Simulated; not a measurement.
# Au4Sm2, r2SCAN: a self-consistent calculation at fixed positions

Program: an electronic-structure code (development build), plane waves with its own PAW datasets. The cell is a known structure type with other elements put in, at an estimated volume. It was generated, and needn't be a real material.

## Input

Lengths are in Å, energies in eV and positions fractional. Keys for the starting density, mixing and convergence are left out.

```yaml
crystal:
  lattice:
    - [2.48287086, 4.30046168, 0.0]
    - [-2.48287086, 4.30046168, 3.24715244]
    - [4.96574171, 0.0, 3.24715244]
  atoms:
    - { symbol: Au, position: [0.25, 0.4167, 0.0833] }
    - { symbol: Au, position: [0.75, 0.9167, 0.5833] }
    - { symbol: Au, position: [0.24995, 0.08335, 0.41665] }
    - { symbol: Au, position: [0.74995, 0.58335, 0.91665] }
    - { symbol: Sm, position: [0.0, 0.0, 0.0] }
    - { symbol: Sm, position: [0.5, 0.5, 0.5] }
kpoints:
  mp_grid: { grid: [5, 4, 4], shift: [0.0, 0.5, 0.5] }
magnetization:
  spin_polarized: true
scf:
  occupations: { method: gaussian, width: 0.1783 }
hamiltonian:
  pseudopotentials: { kind: paw }
  xc: r2scan
basis:
  ecutwfc: 500
```

## Result

- Free energy: -69175.0588 eV per cell, -11529.1765 eV per atom (its zero depends on the PAW datasets)
- Energy extrapolated to zero smearing: -69175.0057 eV per cell
- Valence electrons: 108
- k-points at the start of the run: 40
- Spin: collinear
- Total spin moment of the cell: about 12.0 μB

Electrons near each atom are the smooth valence density's integral over a sphere (radii in Å: Au 1.40, Sm 1.40). The spheres may overlap, only waves up to 11 Å⁻¹ are summed, and the values aren't ionic charges. The spin moments are the program's own, from other spheres that don't overlap.

| Atom | Electrons | Spin moment, μB |
|---|---|---|
| Au 1 | 17.87 | -0.01 |
| Au 2 | 17.87 | -0.01 |
| Au 3 | 17.87 | -0.01 |
| Au 4 | 17.87 | -0.01 |
| Sm 5 | 13.72 | 5.74 |
| Sm 6 | 13.72 | 5.74 |

Long-wave Fourier components of the smooth valence density, as the integral over the cell of the density times exp(-iG·r), in electrons:

| h k l | d, Å | Re | Im |
|---|---|---|---|
| 1 1 0 | 4.301 | -6.99 | 0.00 |
| 1 0 1 | 4.301 | -7.00 | -0.01 |
| 0 1 -1 | 4.301 | -7.01 | 0.01 |
| 0 1 1 | 3.247 | -31.5 | 0.00 |
| 1 0 -1 | 2.591 | 35.2 | 0.00 |
| 1 2 1 | 2.591 | 35.2 | 0.00 |
| 1 1 2 | 2.591 | 35.2 | 0.01 |
| 1 -1 0 | 2.591 | 35.2 | 0.01 |
| 0 0 2 | 2.591 | 35.2 | 0.01 |
| 0 2 0 | 2.591 | 35.2 | -0.01 |
| 2 1 1 | 2.483 | 52.8 | 0.01 |
| 1 2 -1 | 2.483 | 52.8 | -0.01 |
| 1 -1 2 | 2.483 | 52.8 | 0.02 |
| 2 2 0 | 2.150 | -4.20 | 0.00 |

This state isn't known to be the ground state. An open f shell has many self-consistent states, and a run often ends in a higher one.
